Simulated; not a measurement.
# C2Cl6F6Si2, a composed functional: a self-consistent calculation at fixed positions

Program: an electronic-structure code (development build), plane waves with its own PAW datasets. The cell is strained, with displaced atoms. It was generated, and needn't be a real material.

## Input

Lengths are in Å, energies in eV and positions fractional. Keys for the starting density, mixing and convergence are left out.

```yaml
crystal:
  lattice:
    - [5.817258, 4.732582, 0.037204]
    - [5.725465, -4.61867, -0.0136]
    - [0.280321, -0.030787, -6.075309]
  atoms:
    - { symbol: C, position: [0.369466, 0.365825, 0.221945] }
    - { symbol: C, position: [0.63544, 0.646603, 0.741873] }
    - { symbol: Cl, position: [0.313215, 0.958043, 0.176132] }
    - { symbol: Cl, position: [0.050791, 0.710724, 0.806103] }
    - { symbol: Cl, position: [0.682733, 0.059247, 0.79124] }
    - { symbol: Cl, position: [0.950209, 0.317981, 0.196294] }
    - { symbol: F, position: [0.370298, 0.359813, 0.032308] }
    - { symbol: F, position: [0.606067, 0.6357, 0.965426] }
    - { symbol: Cl, position: [0.17008, 0.179723, 0.621025] }
    - { symbol: Cl, position: [0.823497, 0.831265, 0.3599] }
    - { symbol: Si, position: [0.189439, 0.177409, 0.313648] }
    - { symbol: Si, position: [0.808611, 0.800583, 0.681349] }
    - { symbol: F, position: [0.53129, 0.288934, 0.306143] }
    - { symbol: F, position: [0.712068, 0.486009, 0.682312] }
    - { symbol: F, position: [0.482542, 0.708406, 0.677849] }
    - { symbol: F, position: [0.301827, 0.50939, 0.322809] }
kpoints:
  mp_grid: { grid: [3, 3, 3], shift: [0.0, 0.0, 0.5] }
magnetization:
  spin_polarized: false
scf:
  occupations: { method: cold, width: 0.0315 }
  lower_state_search: "off"
hamiltonian:
  pseudopotentials: { kind: paw }
  xc: { exchange: { rpbe: 0.18, rpw86: 0.82 }, correlation: lyp }
basis:
  ecutwfc: 420
```

## Result

- Free energy: -13260.1618 eV per cell, -828.7601 eV per atom (its zero depends on the PAW datasets)
- Energy extrapolated to zero smearing: -13260.1618 eV per cell
- Valence electrons: 100
- k-points at the start of the run: 14
- Spin: not polarised

Electrons near each atom are the smooth valence density's integral over a sphere (radii in Å: C 1.06, Cl 1.28, F 0.96, Si 1.40). The spheres may overlap, only waves up to 11 Å⁻¹ are summed, and the values aren't ionic charges.

| Atom | Electrons |
|---|---|
| C 1 | 6.96 |
| C 2 | 6.52 |
| Cl 3 | 6.39 |
| Cl 4 | 6.33 |
| Cl 5 | 6.27 |
| Cl 6 | 6.31 |
| F 7 | 7.11 |
| F 8 | 6.85 |
| Cl 9 | 6.42 |
| Cl 10 | 6.35 |
| Si 11 | 4.95 |
| Si 12 | 4.69 |
| F 13 | 6.88 |
| F 14 | 6.95 |
| F 15 | 7.02 |
| F 16 | 6.97 |

Long-wave Fourier components of the smooth valence density, as its integral over the cell times exp(-iG·r), in electrons:

| h k l | d, Å | Re | Im |
|---|---|---|---|
| 1 0 0 | 7.335 | -16.6 | 0.17 |
| 0 1 0 | 7.191 | -14.0 | -0.63 |
| 0 0 1 | 6.076 | 0.28 | -0.30 |
| 1 1 0 | 5.765 | -3.61 | -0.42 |
| 0 1 1 | 4.726 | -23.2 | 0.06 |
| 1 0 1 | 4.724 | -23.1 | -1.71 |
| 1 -1 0 | 4.675 | 23.5 | -0.03 |
| 1 0 -1 | 4.635 | 13.1 | -1.86 |
| 0 1 -1 | 4.561 | 16.7 | -0.70 |
| 1 1 1 | 4.277 | 14.2 | 0.87 |
| 1 1 -1 | 4.093 | -13.5 | -0.02 |
| 1 -1 -1 | 3.725 | -0.42 | -0.78 |
| 1 -1 1 | 3.686 | -1.43 | -1.52 |
| 2 0 0 | 3.667 | -4.55 | -0.45 |

This state isn't known to be the ground state.
